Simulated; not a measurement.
# P6PbSb2, PBE: a self-consistent calculation at fixed positions

Program: an electronic-structure code (development build), plane waves with its own PAW datasets. The cell is a known structure type with other elements put in, at an estimated volume. It was generated, and needn't be a real material.

## Input

Lengths are in Å, energies in eV and positions fractional. Keys for the starting density, mixing and convergence are left out.

```yaml
crystal:
  lattice:
    - [3.054683, 5.290861, 0.0]
    - [-3.054683, 5.290861, 0.0]
    - [0.0, 0.0, 6.199959]
  atoms:
    - { symbol: P, position: [0.37952, 0.62048, 0.29531] }
    - { symbol: P, position: [0.0, 0.37952, 0.29531] }
    - { symbol: P, position: [0.62048, 0.0, 0.29531] }
    - { symbol: P, position: [0.0, 0.62048, 0.70469] }
    - { symbol: P, position: [0.62048, 0.37952, 0.70469] }
    - { symbol: P, position: [0.37952, 0.0, 0.70469] }
    - { symbol: Pb, position: [0.0, 0.0, 0.0] }
    - { symbol: Sb, position: [0.3333, 0.3334, 0.5] }
    - { symbol: Sb, position: [0.6667, 0.6666, 0.5] }
kpoints:
  mp_grid: { grid: [4, 4, 3], shift: [0.0, 0.0, 0.0] }
magnetization:
  spin_polarized: false
scf:
  occupations: { method: fermi_dirac }
  lower_state_search: "off"
hamiltonian:
  pseudopotentials: { kind: paw }
  xc: pbe
basis:
  ecutwfc: 420
```

## Result

- Free energy: -29395.6574 eV per cell, -3266.1842 eV per atom (its zero depends on the PAW datasets)
- Energy extrapolated to zero smearing: -29395.5428 eV per cell
- Valence electrons: 74
- k-points at the start of the run: 17
- Spin: not polarised

Electrons near each atom are the smooth valence density's integral over a sphere (radii in Å: P 1.39, Pb 1.40, Sb 1.40). The spheres may overlap, only waves up to 11 Å⁻¹ are summed, and the values aren't ionic charges.

| Atom | Electrons |
|---|---|
| P 1 | 4.71 |
| P 2 | 4.71 |
| P 3 | 4.71 |
| P 4 | 4.71 |
| P 5 | 4.71 |
| P 6 | 4.71 |
| Pb 7 | 11.90 |
| Sb 8 | 14.12 |
| Sb 9 | 14.12 |

Long-wave Fourier components of the smooth valence density, as its integral over the cell times exp(-iG·r), in electrons:

| h k l | d, Å | Re | Im |
|---|---|---|---|
| 0 0 1 | 6.200 | -20.6 | 0.00 |
| 0 1 0 | 5.291 | -4.43 | 0.00 |
| 1 0 0 | 5.291 | -4.42 | 0.00 |
| 1 1 0 | 5.291 | -4.42 | 0.00 |
| 0 1 1 | 4.025 | 20.9 | 0.00 |
| 0 1 -1 | 4.025 | 20.9 | 0.00 |
| 1 0 1 | 4.025 | 20.9 | 0.00 |
| 1 0 -1 | 4.025 | 20.9 | 0.00 |
| 1 1 1 | 4.025 | 20.9 | 0.00 |
| 1 1 -1 | 4.025 | 20.9 | 0.00 |
| 0 0 2 | 3.100 | 16.5 | 0.00 |
| 1 2 0 | 3.055 | 20.4 | 0.00 |
| 1 -1 0 | 3.055 | 20.4 | 0.00 |
| 2 1 0 | 3.055 | 20.4 | 0.00 |

This state isn't known to be the ground state.
